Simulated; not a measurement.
# Li3In2, a composed functional: a self-consistent calculation at fixed positions

Program: an electronic-structure code (development build), plane waves with its own PAW datasets. The cell matches entry 7221246 of the Crystallography Open Database, at 1.034 times its volume per atom.

## Input

Lengths are in Å, energies in eV and positions fractional. Keys for the starting density, mixing and convergence are left out.

```yaml
crystal:
  lattice:
    - [4.801615, 0.0, 0.0]
    - [-2.400808, 4.158322, 0.0]
    - [-2.400808, 1.386107, 4.968812]
  atoms:
    - { symbol: Li, position: [0.0, 0.0, 0.0] }
    - { symbol: Li, position: [0.399, 0.601, 0.197] }
    - { symbol: Li, position: [0.601, 0.399, 0.803] }
    - { symbol: In, position: [0.7946, 0.2054, 0.3838] }
    - { symbol: In, position: [0.2054, 0.7946, 0.6162] }
kpoints:
  mp_grid: { grid: [3, 3, 2], shift: [0, 0, 0] }
magnetization:
  spin_polarized: false
scf:
  occupations: { method: gaussian, width: 0.0909 }
hamiltonian:
  pseudopotentials: { kind: paw }
  xc:
    exchange: pbe
    correlation: pbe
    exx: { coeff: 0.158, omega: 0.204 }
basis:
  ecutwfc: 420
```

## Result

The hybrid ran on the mesh above. Its free energy and density were then corrected to a 5×5×4 mesh, by adding the change that a PBE run showed between the two meshes.

- Free energy: -11816.3756 eV per cell, -2363.2751 eV per atom (its zero depends on the PAW datasets)
- Valence electrons: 35
- k-points at the start of the run: 8
- Spin: not polarised

Electrons near each atom are the smooth valence density's integral over a sphere (radii in Å: Li 1.40, In 1.40). The spheres may overlap, only waves up to 11 Å⁻¹ are summed, and the values aren't ionic charges.

| Atom | Electrons |
|---|---|
| Li 1 | 2.53 |
| Li 2 | 2.62 |
| Li 3 | 2.62 |
| In 4 | 11.46 |
| In 5 | 11.46 |

Long-wave Fourier components of the smooth valence density, as its integral over the cell times exp(-iG·r), in electrons:

| h k l | d, Å | Re | Im |
|---|---|---|---|
| 0 0 1 | 4.969 | -11.5 | 0.00 |
| 1 0 0 | 4.005 | 3.84 | 0.00 |
| 1 -1 -1 | 4.005 | 3.84 | 0.00 |
| 0 1 0 | 4.005 | 3.84 | 0.00 |
| 1 0 -1 | 3.631 | -11.7 | 0.00 |
| 1 -1 0 | 3.631 | -11.7 | 0.00 |
| 0 1 1 | 3.631 | -11.7 | 0.00 |
| 0 1 -1 | 2.775 | 4.95 | 0.00 |
| 1 0 1 | 2.775 | 4.95 | 0.00 |
| 1 -1 -2 | 2.775 | 4.95 | 0.00 |
| 0 0 2 | 2.484 | 0.38 | 0.00 |
| 1 -1 1 | 2.423 | 16.7 | 0.00 |
| 0 1 2 | 2.423 | 16.7 | 0.00 |
| 1 0 -2 | 2.423 | 16.7 | 0.00 |

This state isn't known to be the ground state.
